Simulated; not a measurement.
# GeW2, PBE: a self-consistent calculation at fixed positions

Program: an electronic-structure code (development build), plane waves with its own PAW datasets. The cell is a known structure type with other elements put in, then strained and with its atoms displaced. It was generated, and needn't be a real material.

## Input

Lengths are in Å, energies in eV and positions fractional. Keys for the starting density, mixing and convergence are left out.

```yaml
crystal:
  lattice:
    - [-0.001015, 2.832285, 2.842635]
    - [2.851557, 0.00066, 2.84096]
    - [2.852736, 2.831789, -0.000519]
  atoms:
    - { symbol: Ge, position: [0.981036, 0.014385, 0.007662] }
    - { symbol: W, position: [0.236442, 0.242826, 0.253027] }
    - { symbol: W, position: [0.741402, 0.763962, 0.75033] }
kpoints:
  mp_grid: { grid: [6, 6, 6], shift: [0.0, 0.0, 0.0] }
magnetization:
  spin_polarized: false
scf:
  occupations: { method: fermi_dirac }
  lower_state_search: "off"
hamiltonian:
  pseudopotentials: { kind: paw }
  xc: pbe
basis:
  ecutwfc: 420
```

## Result

- Free energy: -25060.9795 eV per cell, -8353.6598 eV per atom (its zero depends on the PAW datasets)
- Energy extrapolated to zero smearing: -25060.9215 eV per cell
- Valence electrons: 42
- k-points at the start of the run: 112
- Spin: not polarised

Electrons near each atom are the smooth valence density's integral over a sphere (radii in Å: Ge 1.40, W 1.40). The spheres may overlap, only waves up to 11 Å⁻¹ are summed, and the values aren't ionic charges.

| Atom | Electrons |
|---|---|
| Ge 1 | 14.30 |
| W 2 | 12.88 |
| W 3 | 12.87 |

Long-wave Fourier components of the smooth valence density, as its integral over the cell times exp(-iG·r), in electrons:

| h k l | d, Å | Re | Im |
|---|---|---|---|
| 1 0 0 | 3.283 | 10.4 | 1.23 |
| 0 0 1 | 3.282 | 10.0 | -0.49 |
| 1 1 1 | 3.281 | 8.97 | -0.25 |
| 0 1 0 | 3.280 | 11.3 | -0.95 |
| 0 1 1 | 2.853 | -4.49 | -0.88 |
| 1 1 0 | 2.842 | -4.32 | -0.40 |
| 1 0 1 | 2.832 | -4.34 | -0.14 |
| 1 0 -1 | 2.014 | 15.1 | 1.86 |
| 1 2 1 | 2.013 | 15.1 | -0.68 |
| 1 1 2 | 2.010 | 15.1 | -0.28 |
| 1 -1 0 | 2.010 | 15.0 | 2.24 |
| 2 1 1 | 2.006 | 15.0 | 1.56 |
| 0 1 -1 | 2.006 | 15.1 | -0.39 |
| 1 -1 -1 | 1.719 | 6.28 | 1.65 |

This state isn't known to be the ground state.
